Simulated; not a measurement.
# SNa2, r2SCAN: a self-consistent calculation at fixed positions

Program: an electronic-structure code (development build), plane waves with its own PAW datasets. The cell is a known structure type with other elements put in, at an estimated volume. It was generated, and needn't be a real material.

## Input

Lengths are in Å, energies in eV and positions fractional. Keys for the starting density, mixing and convergence are left out.

```yaml
crystal:
  lattice:
    - [0.0, 3.364653, 3.364653]
    - [3.364653, 0.0, 3.364653]
    - [3.364653, 3.364653, 0.0]
  atoms:
    - { symbol: S, position: [0.0, 0.0, 0.0] }
    - { symbol: Na, position: [0.25, 0.25, 0.25] }
    - { symbol: Na, position: [0.75, 0.75, 0.75] }
kpoints:
  mp_grid: { grid: [5, 5, 5], shift: [0.0, 0.0, 0.0] }
magnetization:
  spin_polarized: false
scf:
  occupations: { method: gaussian, width: 0.0397 }
  lower_state_search: "off"
hamiltonian:
  pseudopotentials: { kind: paw }
  xc: r2scan
basis:
  ecutwfc: 500
```

## Result

- Free energy: -3886.8053 eV per cell, -1295.6018 eV per atom (its zero depends on the PAW datasets)
- Energy extrapolated to zero smearing: -3886.8053 eV per cell
- Valence electrons: 24
- k-points at the start of the run: 10
- Spin: not polarised

Electrons near each atom are the smooth valence density's integral over a sphere (radii in Å: S 1.32, Na 1.40). The spheres may overlap, only waves up to 11 Å⁻¹ are summed, and the values aren't ionic charges.

| Atom | Electrons |
|---|---|
| S 1 | 5.28 |
| Na 2 | 8.24 |
| Na 3 | 8.24 |

Long-wave Fourier components of the smooth valence density, as its integral over the cell times exp(-iG·r), in electrons:

| h k l | d, Å | Re | Im |
|---|---|---|---|
| 0 0 1 | 3.885 | 3.92 | 0.00 |
| 0 1 0 | 3.885 | 3.92 | 0.00 |
| 1 0 0 | 3.885 | 3.92 | 0.00 |
| 1 1 1 | 3.885 | 3.92 | 0.00 |
| 0 1 1 | 3.365 | -10.7 | 0.00 |
| 1 0 1 | 3.365 | -10.7 | 0.00 |
| 1 1 0 | 3.365 | -10.7 | 0.00 |
| 0 1 -1 | 2.379 | 13.4 | 0.00 |
| 1 0 -1 | 2.379 | 13.4 | 0.00 |
| 1 1 2 | 2.379 | 13.4 | 0.00 |
| 1 2 1 | 2.379 | 13.4 | 0.00 |
| 1 -1 0 | 2.379 | 13.4 | 0.00 |
| 2 1 1 | 2.379 | 13.4 | 0.00 |
| 0 1 2 | 2.029 | 0.74 | 0.00 |

This state isn't known to be the ground state.
